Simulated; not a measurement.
# Dy2Ni4, a composed functional: a self-consistent calculation at fixed positions

Program: an electronic-structure code (development build), plane waves with its own PAW datasets. The cell is strained, with displaced atoms. It was generated, and needn't be a real material.

## Input

Lengths are in Å, energies in eV and positions fractional. Keys for the starting density, mixing and convergence are left out.

```yaml
crystal:
  lattice:
    - [-0.097194, 3.515939, 3.757707]
    - [3.559241, -0.029805, 3.690318]
    - [3.593122, 3.482431, -0.063685]
  atoms:
    - { symbol: Dy, position: [0.994021, 0.00338, 0.986686] }
    - { symbol: Dy, position: [0.29891, 0.180817, 0.240809] }
    - { symbol: Ni, position: [0.658103, 0.61321, 0.637385] }
    - { symbol: Ni, position: [0.130669, 0.672741, 0.610087] }
    - { symbol: Ni, position: [0.680566, 0.575431, 0.156102] }
    - { symbol: Ni, position: [0.589091, 0.18568, 0.67244] }
kpoints:
  mp_grid: { grid: [4, 4, 4], shift: [0.5, 0.0, 0.0] }
magnetization:
  spin_polarized: false
scf:
  occupations: { method: fermi_dirac }
  lower_state_search: "off"
hamiltonian:
  pseudopotentials: { kind: paw }
  xc: { exchange: { slater: 0.13, rpw86: 0.87 }, correlation: pbe }
basis:
  ecutwfc: 420
```

## Result

- Free energy: -44646.9324 eV per cell, -7441.1554 eV per atom (its zero depends on the PAW datasets)
- Energy extrapolated to zero smearing: -44646.1357 eV per cell
- Valence electrons: 112
- k-points at the start of the run: 32
- Spin: not polarised

Electrons near each atom are the smooth valence density's integral over a sphere (radii in Å: Dy 1.40, Ni 1.38). The spheres may overlap, only waves up to 11 Å⁻¹ are summed, and the values aren't ionic charges.

| Atom | Electrons |
|---|---|
| Dy 1 | 18.10 |
| Dy 2 | 18.16 |
| Ni 3 | 17.71 |
| Ni 4 | 17.68 |
| Ni 5 | 17.66 |
| Ni 6 | 17.79 |

Long-wave Fourier components of the smooth valence density, as its integral over the cell times exp(-iG·r), in electrons:

| h k l | d, Å | Re | Im |
|---|---|---|---|
| 1 0 0 | 4.263 | -6.85 | 9.83 |
| 0 0 1 | 4.209 | -4.38 | 8.40 |
| 0 1 0 | 4.164 | -4.79 | 2.38 |
| 1 1 1 | 4.116 | -15.6 | 3.84 |
| 1 1 0 | 3.754 | 4.80 | -2.49 |
| 0 1 1 | 3.623 | 6.16 | -8.95 |
| 1 0 1 | 3.514 | 1.85 | 3.66 |
| 1 0 -1 | 2.654 | 20.6 | 3.72 |
| 2 1 1 | 2.566 | 21.3 | -1.01 |
| 0 1 -1 | 2.565 | 22.0 | -5.03 |
| 1 2 1 | 2.562 | 22.6 | 12.9 |
| 1 -1 0 | 2.545 | 18.8 | -28.3 |
| 1 1 2 | 2.500 | 19.5 | 3.02 |
| 2 1 0 | 2.269 | 35.7 | 15.7 |

This state isn't known to be the ground state.
